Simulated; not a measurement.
# Ir4Er2, PBE: a self-consistent calculation at fixed positions

Program: an electronic-structure code (development build), plane waves with its own PAW datasets. The cell matches entry 1524078 of the Crystallography Open Database, at 1.002 times its volume per atom.

## Input

Lengths are in Å, energies in eV and positions fractional. Keys for the starting density, mixing and convergence are left out.

```yaml
crystal:
  lattice:
    - [0.0, 3.746907, 3.746907]
    - [3.746907, 0.0, 3.746907]
    - [3.746907, 3.746907, 0.0]
  atoms:
    - { symbol: Ir, position: [0.625, 0.625, 0.625] }
    - { symbol: Ir, position: [0.125, 0.625, 0.625] }
    - { symbol: Ir, position: [0.625, 0.625, 0.125] }
    - { symbol: Ir, position: [0.625, 0.125, 0.625] }
    - { symbol: Er, position: [0.0, 0.0, 0.0] }
    - { symbol: Er, position: [0.25, 0.25, 0.25] }
kpoints:
  mp_grid: { grid: [4, 4, 4], shift: [0.0, 0.0, 0.0] }
magnetization:
  spin_polarized: false
scf:
  occupations: { method: fermi_dirac }
  lower_state_search: "off"
hamiltonian:
  pseudopotentials: { kind: paw }
  xc: pbe
basis:
  ecutwfc: 420
```

## Result

- Free energy: -71917.4595 eV per cell, -11986.2433 eV per atom (its zero depends on the PAW datasets)
- Energy extrapolated to zero smearing: -71916.8729 eV per cell
- Valence electrons: 112
- k-points at the start of the run: 8
- Spin: not polarised

Electrons near each atom are the smooth valence density's integral over a sphere (radii in Å: Ir 1.40, Er 1.40). The spheres may overlap, only waves up to 11 Å⁻¹ are summed, and the values aren't ionic charges.

| Atom | Electrons |
|---|---|
| Ir 1 | 16.17 |
| Ir 2 | 16.17 |
| Ir 3 | 16.17 |
| Ir 4 | 16.17 |
| Er 5 | 20.11 |
| Er 6 | 20.11 |

Long-wave Fourier components of the smooth valence density, as its integral over the cell times exp(-iG·r), in electrons:

| h k l | d, Å | Re | Im |
|---|---|---|---|
| 0 0 1 | 4.327 | -0.79 | 0.79 |
| 0 1 0 | 4.327 | -0.79 | 0.79 |
| 1 0 0 | 4.327 | -0.79 | 0.79 |
| 1 1 1 | 4.327 | -0.79 | -0.79 |
| 0 1 -1 | 2.650 | 26.4 | 0.00 |
| 1 0 -1 | 2.650 | 26.4 | 0.00 |
| 1 1 2 | 2.650 | 26.4 | 0.00 |
| 1 -1 0 | 2.650 | 26.4 | 0.00 |
| 1 2 1 | 2.650 | 26.4 | 0.00 |
| 2 1 1 | 2.650 | 26.4 | 0.00 |
| 0 1 2 | 2.260 | 21.5 | 21.5 |
| 0 2 1 | 2.260 | 21.5 | 21.5 |
| 1 0 2 | 2.260 | 21.5 | 21.5 |
| 1 1 -1 | 2.260 | 21.5 | -21.5 |

This state isn't known to be the ground state.
